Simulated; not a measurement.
# F6Ba2Tb2, PBE +U: a self-consistent calculation at fixed positions

Program: an electronic-structure code (development build), plane waves with its own PAW datasets. The cell is a known structure type with other elements put in, at an estimated volume. It was generated, and needn't be a real material.

## Input

Lengths are in Å, energies in eV and positions fractional. Keys for the starting density, mixing and convergence are left out.

```yaml
crystal:
  lattice:
    - [-3.101157, 3.087202, 4.354716]
    - [3.101157, -3.087202, 4.354716]
    - [3.101157, 3.087202, -4.354716]
  atoms:
    - { symbol: F, position: [0.2218, 0.2218, 0.5] }
    - { symbol: F, position: [0.2782, 0.7782, 0.0] }
    - { symbol: F, position: [0.7782, 0.7782, 0.5] }
    - { symbol: F, position: [0.7218, 0.2218, 0.0] }
    - { symbol: Ba, position: [0.25, 0.7515, 0.5015] }
    - { symbol: Ba, position: [0.75, 0.2485, 0.4985] }
    - { symbol: Tb, position: [0.0, 0.0, 0.0] }
    - { symbol: Tb, position: [0.5, 0.5, 0.0] }
    - { symbol: F, position: [0.25, 0.3025, 0.0525] }
    - { symbol: F, position: [0.75, 0.6975, 0.9475] }
kpoints:
  mp_grid: { grid: [4, 4, 4], shift: [0.0, 0.0, 0.0] }
magnetization:
  spin_polarized: false
scf:
  occupations: { method: fermi_dirac, width: 0.0197 }
hamiltonian:
  pseudopotentials: { kind: paw }
  xc: pbe
  hubbard:
    projectors: all-electron-ortho-atomic
    sites: [{ species: Tb, l: f, u_eff: 6.91 }]
basis:
  ecutwfc: 420
```

## Result

- Free energy: -36632.9049 eV per cell, -3663.2905 eV per atom (its zero depends on the PAW datasets)
- Energy extrapolated to zero smearing: -36632.8886 eV per cell
- Valence electrons: 100
- k-points at the start of the run: 18
- Spin: not polarised

Electrons near each atom are the smooth valence density's integral over a sphere (radii in Å: F 0.96, Ba 1.40, Tb 1.40). The spheres may overlap, only waves up to 11 Å⁻¹ are summed, and the values aren't ionic charges.

| Atom | Electrons |
|---|---|
| F 1 | 6.76 |
| F 2 | 6.76 |
| F 3 | 6.76 |
| F 4 | 6.76 |
| Ba 5 | 7.46 |
| Ba 6 | 7.46 |
| Tb 7 | 17.22 |
| Tb 8 | 17.22 |
| F 9 | 6.76 |
| F 10 | 6.76 |

Eigenvalues of the Hubbard occupation matrices (for one spin):

- Tb 7 4f: 0.01 0.01 0.33 1.00 1.00 1.00 1.00
- Tb 8 4f: 0.01 0.01 0.33 1.00 1.00 1.00 1.00

Long-wave Fourier components of the smooth valence density, as its integral over the cell times exp(-iG·r), in electrons:

| h k l | d, Å | Re | Im |
|---|---|---|---|
| 1 0 -1 | 5.052 | -0.49 | 0.00 |
| 0 1 0 | 5.052 | 0.49 | 0.00 |
| 0 0 1 | 4.376 | 29.5 | 0.00 |
| 1 -1 0 | 4.376 | 29.5 | 0.00 |
| 1 1 -1 | 4.355 | 28.7 | 0.00 |
| 1 -1 -1 | 3.101 | 18.0 | 0.00 |
| 1 -1 1 | 3.087 | 20.0 | 0.00 |
| 1 1 0 | 3.087 | 20.6 | 0.00 |
| 1 1 -2 | 3.087 | 20.6 | 0.00 |
| 2 0 -1 | 3.087 | 20.6 | 0.00 |
| 0 2 -1 | 3.087 | 20.6 | 0.00 |
| 0 1 1 | 2.641 | -6.35 | 0.00 |
| 1 0 -2 | 2.641 | 6.35 | 0.00 |
| 1 -2 0 | 2.641 | -6.35 | 0.00 |

This state isn't known to be the ground state.
